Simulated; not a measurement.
# Tb4Ir4H4, PBE: a self-consistent calculation at fixed positions

Program: an electronic-structure code (development build), plane waves with its own PAW datasets. The cell is a known structure type with other elements put in, then strained and with its atoms displaced. It was generated, and needn't be a real material.

## Input

Lengths are in Å, energies in eV and positions fractional. Keys for the starting density, mixing and convergence are left out.

```yaml
crystal:
  lattice:
    - [6.601351, -0.163113, -0.065949]
    - [-0.100077, 3.947928, -0.015571]
    - [-0.071374, -0.027467, 7.245776]
  atoms:
    - { symbol: Tb, position: [0.012321, 0.29074, 0.684409] }
    - { symbol: Tb, position: [0.479706, 0.753172, 0.185313] }
    - { symbol: Tb, position: [0.493909, 0.232941, 0.815194] }
    - { symbol: Tb, position: [0.984519, 0.751171, 0.329364] }
    - { symbol: Ir, position: [0.164905, 0.260022, 0.060996] }
    - { symbol: Ir, position: [0.346056, 0.709975, 0.578207] }
    - { symbol: Ir, position: [0.645885, 0.240898, 0.445023] }
    - { symbol: Ir, position: [0.851072, 0.776558, 0.901685] }
    - { symbol: H, position: [0.276648, 0.282373, 0.321265] }
    - { symbol: H, position: [0.211389, 0.750948, 0.841683] }
    - { symbol: H, position: [0.777689, 0.22066, 0.167238] }
    - { symbol: H, position: [0.694358, 0.736099, 0.667838] }
kpoints:
  mp_grid: { grid: [3, 5, 3], shift: [0.0, 0.0, 0.5] }
magnetization:
  spin_polarized: false
scf:
  occupations: { method: fermi_dirac, width: 0.0769 }
  lower_state_search: "off"
hamiltonian:
  pseudopotentials: { kind: paw }
  xc: pbe
basis:
  ecutwfc: 420
```

## Result

- Free energy: -87560.2683 eV per cell, -7296.6890 eV per atom (its zero depends on the PAW datasets)
- Energy extrapolated to zero smearing: -87559.2395 eV per cell
- Valence electrons: 148
- k-points at the start of the run: 23
- Spin: not polarised

Electrons near each atom are the smooth valence density's integral over a sphere (radii in Å: Tb 1.40, Ir 1.40, H 0.66). The spheres may overlap, only waves up to 11 Å⁻¹ are summed, and the values aren't ionic charges.

| Atom | Electrons |
|---|---|
| Tb 1 | 17.13 |
| Tb 2 | 16.97 |
| Tb 3 | 17.08 |
| Tb 4 | 16.92 |
| Ir 5 | 15.88 |
| Ir 6 | 15.93 |
| Ir 7 | 15.85 |
| Ir 8 | 15.87 |
| H 9 | 0.56 |
| H 10 | 0.54 |
| H 11 | 0.53 |
| H 12 | 0.55 |

Long-wave Fourier components of the smooth valence density, as its integral over the cell times exp(-iG·r), in electrons:

| h k l | d, Å | Re | Im |
|---|---|---|---|
| 0 0 1 | 7.245 | -2.59 | 5.83 |
| 1 0 0 | 6.594 | -1.18 | -3.77 |
| 1 0 -1 | 4.926 | 3.60 | -5.30 |
| 1 0 1 | 4.828 | 2.16 | -1.82 |
| 0 1 0 | 3.944 | -2.86 | -0.04 |
| 0 0 2 | 3.622 | -8.20 | 2.08 |
| 0 1 -1 | 3.476 | -19.4 | 0.67 |
| 1 -1 0 | 3.462 | -1.08 | 3.50 |
| 0 1 1 | 3.452 | 28.9 | -3.89 |
| 1 1 0 | 3.312 | -4.41 | 7.01 |
| 2 0 0 | 3.297 | 31.2 | 4.86 |
| 1 0 -2 | 3.202 | 27.0 | -5.11 |
| 1 0 2 | 3.148 | -27.5 | 3.59 |
| 1 -1 -1 | 3.128 | 27.6 | 1.39 |

This state isn't known to be the ground state.
